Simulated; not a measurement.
# Ca4OSb2, BLYP: a self-consistent calculation at fixed positions

Program: an electronic-structure code (development build), plane waves with its own PAW datasets. The cell matches entry 7221475 of the Crystallography Open Database, at 1.027 times its volume per atom.

## Input

Lengths are in Å, energies in eV and positions fractional. Keys for the starting density, mixing and convergence are left out.

```yaml
crystal:
  lattice:
    - [0.0, 4.718364, 0.0]
    - [4.718364, 0.0, 0.0]
    - [2.359182, 2.359182, -8.243265]
  atoms:
    - { symbol: Ca, position: [0.5, 0.0, 0.0] }
    - { symbol: Ca, position: [0.0, 0.5, 0.0] }
    - { symbol: Ca, position: [0.3332, 0.3332, 0.3336] }
    - { symbol: Ca, position: [0.6668, 0.6668, 0.6664] }
    - { symbol: O, position: [0.5, 0.5, 0.0] }
    - { symbol: Sb, position: [0.1387, 0.1387, 0.7226] }
    - { symbol: Sb, position: [0.8613, 0.8613, 0.2774] }
kpoints:
  mp_grid: { grid: [4, 4, 3], shift: [0.5, 0.5, 0.5] }
magnetization:
  spin_polarized: false
scf:
  occupations: { method: fermi_dirac, width: 0.0138 }
  lower_state_search: "off"
hamiltonian:
  pseudopotentials: { kind: paw }
  xc: blyp
basis:
  ecutwfc: 420
```

## Result

- Free energy: -20872.1034 eV per cell, -2981.7291 eV per atom (its zero depends on the PAW datasets)
- Energy extrapolated to zero smearing: -20872.1034 eV per cell
- Valence electrons: 76
- k-points at the start of the run: 16
- Spin: not polarised

Electrons near each atom are the smooth valence density's integral over a sphere (radii in Å: Ca 1.40, O 0.95, Sb 1.40). The spheres may overlap, only waves up to 11 Å⁻¹ are summed, and the values aren't ionic charges.

| Atom | Electrons |
|---|---|
| Ca 1 | 8.56 |
| Ca 2 | 8.56 |
| Ca 3 | 8.37 |
| Ca 4 | 8.37 |
| O 5 | 5.64 |
| Sb 6 | 13.29 |
| Sb 7 | 13.29 |

Long-wave Fourier components of the smooth valence density, as its integral over the cell times exp(-iG·r), in electrons:

| h k l | d, Å | Re | Im |
|---|---|---|---|
| 0 0 1 | 8.243 | 10.1 | 0.00 |
| 0 1 0 | 4.536 | 2.43 | 0.00 |
| 0 1 1 | 4.536 | 2.43 | 0.00 |
| 1 0 0 | 4.536 | 2.43 | 0.00 |
| 1 0 1 | 4.536 | 2.43 | 0.00 |
| 0 0 2 | 4.122 | -8.73 | 0.00 |
| 0 1 2 | 3.580 | -10.1 | 0.00 |
| 0 1 -1 | 3.580 | -10.1 | 0.00 |
| 1 0 2 | 3.580 | -10.1 | 0.00 |
| 1 0 -1 | 3.580 | -10.1 | 0.00 |
| 1 1 1 | 3.336 | 24.3 | 0.00 |
| 1 -1 0 | 3.336 | 24.3 | 0.00 |
| 1 1 0 | 3.093 | -15.8 | 0.00 |
| 1 1 2 | 3.093 | -15.8 | 0.00 |

This state isn't known to be the ground state.
